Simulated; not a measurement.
# Ag6Sn2, PBE: a self-consistent calculation at fixed positions

Program: an electronic-structure code (development build), plane waves with its own PAW datasets. The cell is strained, with displaced atoms. It was generated, and needn't be a real material.

## Input

Lengths are in Å, energies in eV and positions fractional. Keys for the starting density, mixing and convergence are left out.

```yaml
crystal:
  lattice:
    - [5.979674, -0.003228, 0.007063]
    - [-0.002585, 4.767714, -0.000163]
    - [0.006136, -0.000176, 5.185632]
  atoms:
    - { symbol: Ag, position: [0.007703, 0.244893, 0.647262] }
    - { symbol: Ag, position: [0.491498, 0.255564, 0.663643] }
    - { symbol: Ag, position: [0.506317, 0.74063, 0.347156] }
    - { symbol: Ag, position: [0.004103, 0.750042, 0.35494] }
    - { symbol: Ag, position: [0.240425, 0.728913, 0.822089] }
    - { symbol: Ag, position: [0.747012, 0.257122, 0.172126] }
    - { symbol: Sn, position: [0.262394, 0.27125, 0.18715] }
    - { symbol: Sn, position: [0.768654, 0.744565, 0.843095] }
kpoints:
  mp_grid: { grid: [3, 4, 4], shift: [0.5, 0.5, 0.0] }
magnetization:
  spin_polarized: false
scf:
  occupations: { method: fermi_dirac }
  lower_state_search: "off"
hamiltonian:
  pseudopotentials: { kind: paw }
  xc: pbe
basis:
  ecutwfc: 420
```

## Result

- Free energy: -57591.6790 eV per cell, -7198.9599 eV per atom (its zero depends on the PAW datasets)
- Energy extrapolated to zero smearing: -57591.6482 eV per cell
- Valence electrons: 142
- k-points at the start of the run: 24
- Spin: not polarised

Electrons near each atom are the smooth valence density's integral over a sphere (radii in Å: Ag 1.40, Sn 1.40). The spheres may overlap, only waves up to 11 Å⁻¹ are summed, and the values aren't ionic charges.

| Atom | Electrons |
|---|---|
| Ag 1 | 18.14 |
| Ag 2 | 18.11 |
| Ag 3 | 18.11 |
| Ag 4 | 18.14 |
| Ag 5 | 18.12 |
| Ag 6 | 18.10 |
| Sn 7 | 12.27 |
| Sn 8 | 12.25 |

Long-wave Fourier components of the smooth valence density, as its integral over the cell times exp(-iG·r), in electrons:

| h k l | d, Å | Re | Im |
|---|---|---|---|
| 1 0 0 | 5.980 | 1.18 | -1.51 |
| 0 0 1 | 5.186 | -12.2 | 0.00 |
| 0 1 0 | 4.768 | -5.64 | -0.04 |
| 1 0 1 | 3.922 | 9.22 | 5.15 |
| 1 0 -1 | 3.913 | -11.7 | 0.56 |
| 1 -1 0 | 3.730 | -6.25 | -0.84 |
| 1 1 0 | 3.726 | 9.82 | 5.18 |
| 0 1 -1 | 3.510 | -6.01 | -0.24 |
| 0 1 1 | 3.510 | 3.43 | 0.50 |
| 1 -1 1 | 3.030 | -4.65 | -1.03 |
| 1 1 1 | 3.028 | 1.15 | 2.29 |
| 1 -1 -1 | 3.026 | -6.54 | -1.05 |
| 1 1 -1 | 3.024 | 6.30 | 2.78 |
| 2 0 0 | 2.990 | 9.20 | -0.38 |

This state isn't known to be the ground state.
